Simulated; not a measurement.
# Mo2InO8Rb, r2SCAN: a self-consistent calculation at fixed positions

Program: an electronic-structure code (development build), plane waves with its own PAW datasets. The cell is strained, with displaced atoms. It was generated, and needn't be a real material.

## Input

Lengths are in Å, energies in eV and positions fractional. Keys for the starting density, mixing and convergence are left out.

```yaml
crystal:
  lattice:
    - [5.919052, -0.007103, -0.000566]
    - [-2.965678, 5.156283, -0.035293]
    - [-0.000742, -0.053834, 7.73435]
  atoms:
    - { symbol: Mo, position: [0.334401, 0.677286, 0.23467] }
    - { symbol: Mo, position: [0.668053, 0.334745, 0.75996] }
    - { symbol: In, position: [0.002998, 0.999296, 0.999452] }
    - { symbol: O, position: [0.343544, 0.670447, 0.490892] }
    - { symbol: O, position: [0.664594, 0.333765, 0.502065] }
    - { symbol: Rb, position: [0.003952, 0.989707, 0.507506] }
    - { symbol: O, position: [0.144834, 0.282371, 0.175285] }
    - { symbol: O, position: [0.690492, 0.839402, 0.180824] }
    - { symbol: O, position: [0.159512, 0.857649, 0.166714] }
    - { symbol: O, position: [0.302212, 0.159194, 0.823778] }
    - { symbol: O, position: [0.850972, 0.695745, 0.835622] }
    - { symbol: O, position: [0.857067, 0.157616, 0.833082] }
kpoints:
  mp_grid: { grid: [4, 4, 3], shift: [0.0, 0.5, 0.0] }
magnetization:
  spin_polarized: false
scf:
  occupations: { method: fermi_dirac, width: 0.0173 }
  lower_state_search: "off"
hamiltonian:
  pseudopotentials: { kind: paw }
  xc: r2scan
basis:
  ecutwfc: 500
```

## Result

- Free energy: -23372.2258 eV per cell, -1947.6855 eV per atom (its zero depends on the PAW datasets)
- Energy extrapolated to zero smearing: -23372.2258 eV per cell
- Valence electrons: 98
- k-points at the start of the run: 24
- Spin: not polarised

Electrons near each atom are the smooth valence density's integral over a sphere (radii in Å: Mo 1.40, In 1.40, O 0.95, Rb 1.40). The spheres may overlap, only waves up to 11 Å⁻¹ are summed, and the values aren't ionic charges.

| Atom | Electrons |
|---|---|
| Mo 1 | 12.78 |
| Mo 2 | 12.70 |
| In 3 | 12.08 |
| O 4 | 5.46 |
| O 5 | 5.45 |
| Rb 6 | 7.46 |
| O 7 | 5.63 |
| O 8 | 5.66 |
| O 9 | 5.70 |
| O 10 | 5.66 |
| O 11 | 5.68 |
| O 12 | 5.65 |

Long-wave Fourier components of the smooth valence density, as its integral over the cell times exp(-iG·r), in electrons:

| h k l | d, Å | Re | Im |
|---|---|---|---|
| 0 0 1 | 7.734 | 10.5 | -0.11 |
| 0 1 0 | 5.152 | 10.7 | 0.36 |
| 1 -1 0 | 5.138 | 10.2 | -1.30 |
| 1 0 0 | 5.127 | 9.54 | -0.49 |
| 0 1 -1 | 4.316 | -11.8 | 0.97 |
| 1 -1 1 | 4.293 | 35.1 | 0.53 |
| 1 0 -1 | 4.287 | 36.0 | -1.48 |
| 1 -1 -1 | 4.266 | -11.1 | -0.47 |
| 0 1 1 | 4.261 | 36.0 | -1.30 |
| 1 0 1 | 4.260 | -10.0 | 0.48 |
| 0 0 2 | 3.867 | -10.5 | -0.06 |
| 0 1 -2 | 3.114 | 3.73 | 1.90 |
| 1 -1 2 | 3.100 | 16.3 | -0.85 |
| 1 0 -2 | 3.098 | 18.5 | -0.07 |

This state isn't known to be the ground state.
